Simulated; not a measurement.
# Cr2Te2Co2, a composed functional: a self-consistent calculation at fixed positions

Program: an electronic-structure code (development build), plane waves with its own PAW datasets. The cell is a known structure type with other elements put in, at an estimated volume. It was generated, and needn't be a real material.

## Input

Lengths are in Å, energies in eV and positions fractional. Keys for the starting density, mixing and convergence are left out.

```yaml
crystal:
  lattice:
    - [5.146089, 0.0, 0.0]
    - [0.0, 4.95843, 0.0]
    - [0.0, 0.0, 8.679412]
  atoms:
    - { symbol: Cr, position: [0.0, 0.0, 0.5498] }
    - { symbol: Cr, position: [0.5, 0.5, 0.4502] }
    - { symbol: Te, position: [0.0, 0.0, 0.0127] }
    - { symbol: Te, position: [0.5, 0.5, 0.9873] }
    - { symbol: Co, position: [0.0, 0.5, 0.2725] }
    - { symbol: Co, position: [0.5, 0.0, 0.7275] }
kpoints:
  mp_grid: { grid: [2, 3, 1], shift: [0, 0, 0] }
magnetization:
  spin_polarized: false
scf:
  occupations: { method: gaussian, width: 0.0135 }
hamiltonian:
  pseudopotentials: { kind: paw }
  xc:
    exchange: hjs_pbesol
    correlation: pbesol
    exx: { coeff: 0.218, omega: 0.289 }
basis:
  ecutwfc: 420
```

## Result

The hybrid ran on the mesh above. Its free energy and density were then corrected to a 4×4×2 mesh, by adding the change that a PBEsol run showed between the two meshes.

- Free energy: -30736.2089 eV per cell, -5122.7015 eV per atom (its zero depends on the PAW datasets)
- Valence electrons: 94
- k-points at the start of the run: 4
- Spin: not polarised

Electrons near each atom are the smooth valence density's integral over a sphere (radii in Å: Cr 1.40, Te 1.40, Co 1.39). The spheres may overlap, only waves up to 11 Å⁻¹ are summed, and the values aren't ionic charges.

| Atom | Electrons |
|---|---|
| Cr 1 | 12.47 |
| Cr 2 | 12.47 |
| Te 3 | 13.82 |
| Te 4 | 13.82 |
| Co 5 | 15.84 |
| Co 6 | 15.84 |

Long-wave Fourier components of the smooth valence density, as its integral over the cell times exp(-iG·r), in electrons:

| h k l | d, Å | Re | Im |
|---|---|---|---|
| 1 0 1 | 4.426 | 0.00 | -23.8 |
| 1 0 -1 | 4.426 | 0.00 | 23.8 |
| 0 0 2 | 4.340 | 14.1 | 0.00 |
| 0 1 1 | 4.305 | 0.00 | 33.5 |
| 0 1 -1 | 4.305 | 0.00 | -33.5 |
| 1 1 0 | 3.571 | 14.6 | 0.00 |
| 1 -1 0 | 3.571 | 14.6 | 0.00 |
| 1 0 2 | 3.317 | 0.00 | -7.16 |
| 1 0 -2 | 3.317 | 0.00 | 7.16 |
| 1 1 1 | 3.302 | 5.26 | 0.00 |
| 1 1 -1 | 3.302 | 5.26 | 0.00 |
| 1 -1 1 | 3.302 | 5.26 | 0.00 |
| 1 -1 -1 | 3.302 | 5.26 | 0.00 |
| 0 1 2 | 3.266 | 0.00 | -22.1 |

This state isn't known to be the ground state.
